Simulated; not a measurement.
# ReNiO6Sc2, PBE: a self-consistent calculation at fixed positions

Program: an electronic-structure code (development build), plane waves with its own PAW datasets. The cell is a known structure type with other elements put in, then strained and with its atoms displaced. It was generated, and needn't be a real material.

## Input

Lengths are in Å, energies in eV and positions fractional. Keys for the starting density, mixing and convergence are left out.

```yaml
crystal:
  lattice:
    - [-0.107052, 5.205891, 0.127149]
    - [5.202158, -0.107052, -0.002985]
    - [2.549685, 2.458643, -3.581304]
  atoms:
    - { symbol: Re, position: [0.485864, 0.490418, 0.012385] }
    - { symbol: Ni, position: [0.005912, 0.003273, 0.993441] }
    - { symbol: O, position: [0.230008, 0.283766, 0.004824] }
    - { symbol: O, position: [0.28441, 0.781047, 0.99434] }
    - { symbol: O, position: [0.771034, 0.702351, 0.999537] }
    - { symbol: O, position: [0.704574, 0.224954, 0.010777] }
    - { symbol: O, position: [0.25242, 0.253839, 0.49796] }
    - { symbol: O, position: [0.748089, 0.743063, 0.515294] }
    - { symbol: Sc, position: [0.751335, 0.239259, 0.503136] }
    - { symbol: Sc, position: [0.254502, 0.764697, 0.498049] }
kpoints:
  mp_grid: { grid: [4, 4, 5], shift: [0.5, 0.0, 0.0] }
magnetization:
  spin_polarized: false
scf:
  occupations: { method: fermi_dirac }
  lower_state_search: "off"
hamiltonian:
  pseudopotentials: { kind: paw }
  xc: pbe
total_charge: 1
basis:
  ecutwfc: 420
```

## Result

- Free energy: -24398.3936 eV per cell, -2439.8394 eV per atom (its zero depends on the PAW datasets)
- Energy extrapolated to zero smearing: -24398.2501 eV per cell
- Valence electrons: 90
- k-points at the start of the run: 40
- Spin: not polarised

Electrons near each atom are the smooth valence density's integral over a sphere (radii in Å: Re 1.40, Ni 1.38, O 0.95, Sc 1.40). The spheres may overlap, only waves up to 11 Å⁻¹ are summed, and the values aren't ionic charges.

| Atom | Electrons |
|---|---|
| Re 1 | 16.48 |
| Ni 2 | 18.99 |
| O 3 | 5.96 |
| O 4 | 5.81 |
| O 5 | 5.88 |
| O 6 | 5.82 |
| O 7 | 5.90 |
| O 8 | 5.83 |
| Sc 9 | 9.25 |
| Sc 10 | 9.26 |

Long-wave Fourier components of the smooth valence density, as its integral over the cell times exp(-iG·r), in electrons:

| h k l | d, Å | Re | Im |
|---|---|---|---|
| 1 0 0 | 4.332 | 3.15 | -1.57 |
| 0 1 0 | 4.231 | 4.89 | -1.07 |
| 0 1 1 | 4.230 | 2.00 | 0.39 |
| 1 0 1 | 4.135 | 3.37 | -0.08 |
| 1 -1 0 | 3.754 | 19.2 | -0.97 |
| 0 0 1 | 3.640 | 19.7 | 0.02 |
| 1 1 1 | 3.603 | 19.1 | 0.34 |
| 1 -1 -1 | 2.661 | 22.2 | -1.08 |
| 1 1 0 | 2.606 | 21.6 | -0.31 |
| 0 2 1 | 2.599 | 23.7 | -0.31 |
| 2 0 1 | 2.599 | 23.3 | -0.74 |
| 1 -1 1 | 2.568 | 21.5 | -0.46 |
| 1 1 2 | 2.518 | 21.4 | 0.23 |
| 2 -1 0 | 2.278 | 11.2 | -1.28 |

This state isn't known to be the ground state.
